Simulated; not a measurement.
# Se4Er2Rb2, PBE: a self-consistent calculation at fixed positions

Program: an electronic-structure code (development build), plane waves with its own PAW datasets. The cell is strained, with displaced atoms. It was generated, and needn't be a real material.

## Input

Lengths are in Å, energies in eV and positions fractional. Keys for the starting density, mixing and convergence are left out.

```yaml
crystal:
  lattice:
    - [6.354489, 3.80576, 0.099736]
    - [-2.083502, 3.745725, 0.059106]
    - [2.156594, 1.419892, 8.06128]
  atoms:
    - { symbol: Se, position: [0.285475, 0.480063, 0.730451] }
    - { symbol: Se, position: [0.79482, 0.98587, 0.704715] }
    - { symbol: Se, position: [0.235049, 0.025884, 0.325084] }
    - { symbol: Se, position: [0.721308, 0.489695, 0.295282] }
    - { symbol: Er, position: [0.98051, 0.50485, 0.494034], spin: 3.0 }
    - { symbol: Er, position: [0.472926, 0.955007, 0.481404], spin: -3.0 }
    - { symbol: Rb, position: [0.024392, 0.096298, 0.9787] }
    - { symbol: Rb, position: [0.545304, 0.419981, 0.9876] }
kpoints:
  mp_grid: { grid: [3, 4, 3], shift: [0.5, 0.0, 0.0] }
magnetization:
  spin_polarized: true
scf:
  occupations: { method: fermi_dirac, width: 0.1473 }
hamiltonian:
  pseudopotentials: { kind: paw }
  xc: pbe
basis:
  ecutwfc: 420
```

## Result

- Free energy: -52597.3473 eV per cell, -6574.6684 eV per atom (its zero depends on the PAW datasets)
- Energy extrapolated to zero smearing: -52597.1280 eV per cell
- Valence electrons: 126
- k-points at the start of the run: 19
- Spin: collinear
- Total spin moment of the cell: about 0.0 μB

Electrons near each atom are the smooth valence density's integral over a sphere (radii in Å: Se 1.40, Er 1.40, Rb 1.40). The spheres may overlap, only waves up to 11 Å⁻¹ are summed, and the values aren't ionic charges. The spin moments are the program's own, from other spheres that don't overlap.

| Atom | Electrons | Spin moment, μB |
|---|---|---|
| Se 1 | 15.02 | -0.02 |
| Se 2 | 15.06 | 0.02 |
| Se 3 | 15.19 | 0.00 |
| Se 4 | 15.07 | -0.01 |
| Er 5 | 19.79 | 2.67 |
| Er 6 | 19.86 | -2.70 |
| Rb 7 | 7.50 | 0.00 |
| Rb 8 | 7.49 | 0.00 |

Long-wave Fourier components of the smooth valence density, as its integral over the cell times exp(-iG·r), in electrons:

| h k l | d, Å | Re | Im |
|---|---|---|---|
| 0 0 1 | 8.024 | -42.2 | 0.12 |
| 1 0 0 | 7.022 | -0.08 | -0.35 |
| 1 0 1 | 6.380 | 0.54 | 6.16 |
| 1 0 -1 | 4.610 | -1.81 | -1.61 |
| 0 1 0 | 4.283 | -1.06 | -4.31 |
| 1 0 2 | 4.085 | 9.28 | -4.91 |
| 0 0 2 | 4.012 | 2.37 | 14.8 |
| 0 1 1 | 3.821 | -4.65 | -10.0 |
| 0 1 -1 | 3.736 | -2.69 | -9.13 |
| 1 1 0 | 3.693 | -16.0 | -11.0 |
| 2 0 1 | 3.672 | -25.0 | -14.4 |
| 1 1 1 | 3.626 | -8.64 | 14.6 |
| 1 -1 0 | 3.621 | -10.3 | -3.15 |
| 2 0 0 | 3.511 | -4.91 | 10.1 |

This state isn't known to be the ground state. An open f shell has many self-consistent states, and a run often ends in a higher one.
